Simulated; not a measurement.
# SiSn, a composed functional: a self-consistent calculation at fixed positions

Program: an electronic-structure code (development build), plane waves with its own PAW datasets. The cell is a known structure type with other elements put in, at an estimated volume. It was generated, and needn't be a real material.

## Input

Lengths are in Å, energies in eV and positions fractional. Keys for the starting density, mixing and convergence are left out.

```yaml
crystal:
  lattice:
    - [3.129787, 0.0, 0.0]
    - [0.0, 3.129787, 0.0]
    - [0.0, 0.0, 3.753553]
  atoms:
    - { symbol: Si, position: [0.0, 0.0, 0.0] }
    - { symbol: Sn, position: [0.5, 0.5, 0.5] }
kpoints:
  mp_grid: { grid: [6, 6, 5], shift: [0.5, 0.5, 0.0] }
magnetization:
  spin_polarized: false
scf:
  occupations: { method: fermi_dirac }
  lower_state_search: "off"
hamiltonian:
  pseudopotentials: { kind: paw }
  xc: { exchange: r2scan, correlation: pbesol }
basis:
  ecutwfc: 500
```

## Result

- Free energy: -6687.2070 eV per cell, -3343.6035 eV per atom (its zero depends on the PAW datasets)
- Energy extrapolated to zero smearing: -6687.1889 eV per cell
- Valence electrons: 18
- k-points at the start of the run: 18
- Spin: not polarised

Electrons near each atom are the smooth valence density's integral over a sphere (radii in Å: Si 1.40, Sn 1.40). The spheres may overlap, only waves up to 11 Å⁻¹ are summed, and the values aren't ionic charges.

| Atom | Electrons |
|---|---|
| Si 1 | 3.24 |
| Sn 2 | 12.33 |

Long-wave Fourier components of the smooth valence density, as its integral over the cell times exp(-iG·r), in electrons:

| h k l | d, Å | Re | Im |
|---|---|---|---|
| 0 0 1 | 3.754 | -7.86 | 0.00 |
| 0 1 0 | 3.130 | -7.23 | 0.00 |
| 1 0 0 | 3.130 | -7.23 | 0.00 |
| 0 1 1 | 2.404 | 6.93 | 0.00 |
| 0 1 -1 | 2.404 | 6.93 | 0.00 |
| 1 0 1 | 2.404 | 6.93 | 0.00 |
| 1 0 -1 | 2.404 | 6.93 | 0.00 |
| 1 1 0 | 2.213 | 6.14 | 0.00 |
| 1 -1 0 | 2.213 | 6.14 | 0.00 |
| 1 1 1 | 1.906 | -4.97 | 0.00 |
| 1 1 -1 | 1.906 | -4.97 | 0.00 |
| 1 -1 1 | 1.906 | -4.97 | 0.00 |
| 1 -1 -1 | 1.906 | -4.97 | 0.00 |
| 0 0 2 | 1.877 | 4.54 | 0.00 |

This state isn't known to be the ground state.
